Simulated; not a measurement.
# Ru2As4Pb6, PBE: a self-consistent calculation at fixed positions

Program: an electronic-structure code (development build), plane waves with its own PAW datasets. The cell is a stack of two films. It was generated, and needn't be a real material.

## Input

Lengths are in Å, energies in eV and positions fractional. Keys for the starting density, mixing and convergence are left out.

```yaml
crystal:
  lattice:
    - [3.181263, 0.002167, -0.037381]
    - [0.003478, 5.065048, -0.020047]
    - [-0.195753, -0.065418, 16.886845]
  atoms:
    - { symbol: Ru, position: [0.739649, 0.346558, 0.329524] }
    - { symbol: Ru, position: [0.28272, 0.859883, 0.157169] }
    - { symbol: As, position: [0.741113, 0.525914, 0.099777] }
    - { symbol: As, position: [0.756212, 0.175812, 0.191616] }
    - { symbol: As, position: [0.263487, 0.014594, 0.026894] }
    - { symbol: As, position: [0.274931, 0.685166, 0.286262] }
    - { symbol: Pb, position: [0.358453, 0.633495, 0.411298] }
    - { symbol: Pb, position: [0.859812, 0.114786, 0.518256] }
    - { symbol: Pb, position: [0.366219, 0.641448, 0.623216] }
    - { symbol: Pb, position: [0.809362, 0.128048, 0.730106] }
    - { symbol: Pb, position: [0.338573, 0.64822, 0.838293] }
    - { symbol: Pb, position: [0.811399, 0.126401, 0.944557] }
kpoints:
  mp_grid: { grid: [6, 4, 1], shift: [0.5, 0.5, 0.5] }
magnetization:
  spin_polarized: false
scf:
  occupations: { method: fermi_dirac }
  lower_state_search: "off"
hamiltonian:
  pseudopotentials: { kind: paw }
  xc: pbe
basis:
  ecutwfc: 420
```

## Result

- Free energy: -102609.2631 eV per cell, -8550.7719 eV per atom (its zero depends on the PAW datasets)
- Energy extrapolated to zero smearing: -102609.1459 eV per cell
- Valence electrons: 176
- k-points at the start of the run: 12
- Spin: not polarised

Electrons near each atom are the smooth valence density's integral over a sphere (radii in Å: Ru 1.40, As 1.40, Pb 1.40). The spheres may overlap, only waves up to 11 Å⁻¹ are summed, and the values aren't ionic charges.

| Atom | Electrons |
|---|---|
| Ru 1 | 15.46 |
| Ru 2 | 15.72 |
| As 3 | 14.18 |
| As 4 | 14.55 |
| As 5 | 15.09 |
| As 6 | 14.81 |
| Pb 7 | 12.68 |
| Pb 8 | 11.99 |
| Pb 9 | 12.01 |
| Pb 10 | 12.00 |
| Pb 11 | 11.98 |
| Pb 12 | 12.75 |

Long-wave Fourier components of the smooth valence density, as its integral over the cell times exp(-iG·r), in electrons:

| h k l | d, Å | Re | Im |
|---|---|---|---|
| 0 0 1 | 16.883 | 13.0 | -32.5 |
| 0 0 2 | 8.441 | -9.33 | -10.3 |
| 0 0 3 | 5.628 | 1.07 | -3.07 |
| 0 1 0 | 5.065 | 4.34 | 3.01 |
| 0 1 -1 | 4.862 | 16.4 | -11.8 |
| 0 1 1 | 4.841 | 22.2 | 6.03 |
| 0 1 -2 | 4.358 | 12.3 | 10.0 |
| 0 1 2 | 4.328 | 16.2 | -21.3 |
| 0 0 4 | 4.221 | -7.77 | -4.87 |
| 0 1 -3 | 3.779 | -10.5 | -11.3 |
| 0 1 3 | 3.750 | -5.38 | -0.07 |
| 0 0 5 | 3.377 | -3.21 | 12.3 |
| 0 1 -4 | 3.255 | 24.4 | -47.1 |
| 0 1 4 | 3.230 | 45.5 | -0.66 |

This state isn't known to be the ground state.
